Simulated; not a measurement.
# Np4, PBE: a self-consistent calculation at fixed positions

Program: an electronic-structure code (development build), plane waves with its own PAW datasets. The cell matches entry 9008586 of the Crystallography Open Database, at 1.019 times its volume per atom.

## Input

Lengths are in Å, energies in eV and positions fractional. Keys for the starting density, mixing and convergence are left out.

```yaml
crystal:
  lattice:
    - [4.92725823, 0.0, 0.0]
    - [0.0, 4.92725823, 0.0]
    - [0.0, 0.0, 3.40893422]
  atoms:
    - { symbol: Np, position: [0.0, 0.0, 0.0] }
    - { symbol: Np, position: [0.5, 0.5, 0.0] }
    - { symbol: Np, position: [0.0, 0.5, 0.625] }
    - { symbol: Np, position: [0.5, 0.0, 0.375] }
kpoints:
  mp_grid: { grid: [4, 4, 5], shift: [0.5, 0.5, 0.5] }
magnetization:
  spin_polarized: true
scf:
  occupations: { method: fermi_dirac }
hamiltonian:
  pseudopotentials: { kind: paw }
  xc: pbe
basis:
  ecutwfc: 420
```

## Result

- Free energy: -58257.8090 eV per cell, -14564.4522 eV per atom (its zero depends on the PAW datasets)
- Energy extrapolated to zero smearing: -58257.5828 eV per cell
- Valence electrons: 60
- k-points at the start of the run: 40 (the crystal's symmetry wasn't imposed)
- Spin: collinear
- Total spin moment of the cell: about 0.0 μB

Electrons near each atom are the smooth valence density's integral over a sphere (radii in Å: Np 1.40). The spheres may overlap, only waves up to 11 Å⁻¹ are summed, and the values aren't ionic charges. The spin moments are the program's own, from other spheres that don't overlap.

| Atom | Electrons | Spin moment, μB |
|---|---|---|
| Np 1 | 12.71 | 1.60 |
| Np 2 | 12.71 | -1.60 |
| Np 3 | 12.70 | -1.76 |
| Np 4 | 12.70 | 1.76 |

Long-wave Fourier components of the smooth valence density, as the integral over the cell of the density times exp(-iG·r), in electrons:

| h k l | d, Å | Re | Im |
|---|---|---|---|
| 0 0 1 | 3.409 | 4.67 | 0.00 |
| 0 1 1 | 2.803 | 0.00 | -8.40 |
| 0 1 -1 | 2.803 | 0.00 | 8.40 |
| 1 0 1 | 2.803 | 0.00 | 8.42 |
| 1 0 -1 | 2.803 | 0.00 | -8.42 |
| 0 2 0 | 2.464 | 18.2 | 0.00 |
| 2 0 0 | 2.464 | 18.3 | 0.00 |
| 1 1 1 | 2.437 | 15.1 | 0.00 |
| 1 1 -1 | 2.437 | 15.1 | 0.00 |
| 1 -1 1 | 2.437 | 15.1 | 0.00 |
| 1 -1 -1 | 2.437 | 15.1 | 0.00 |
| 0 2 1 | 1.997 | 1.62 | 0.00 |
| 0 2 -1 | 1.997 | 1.62 | 0.00 |
| 2 0 1 | 1.997 | 1.64 | 0.00 |

This state isn't known to be the ground state. An open f shell has many self-consistent states, and a run often ends in a higher one.
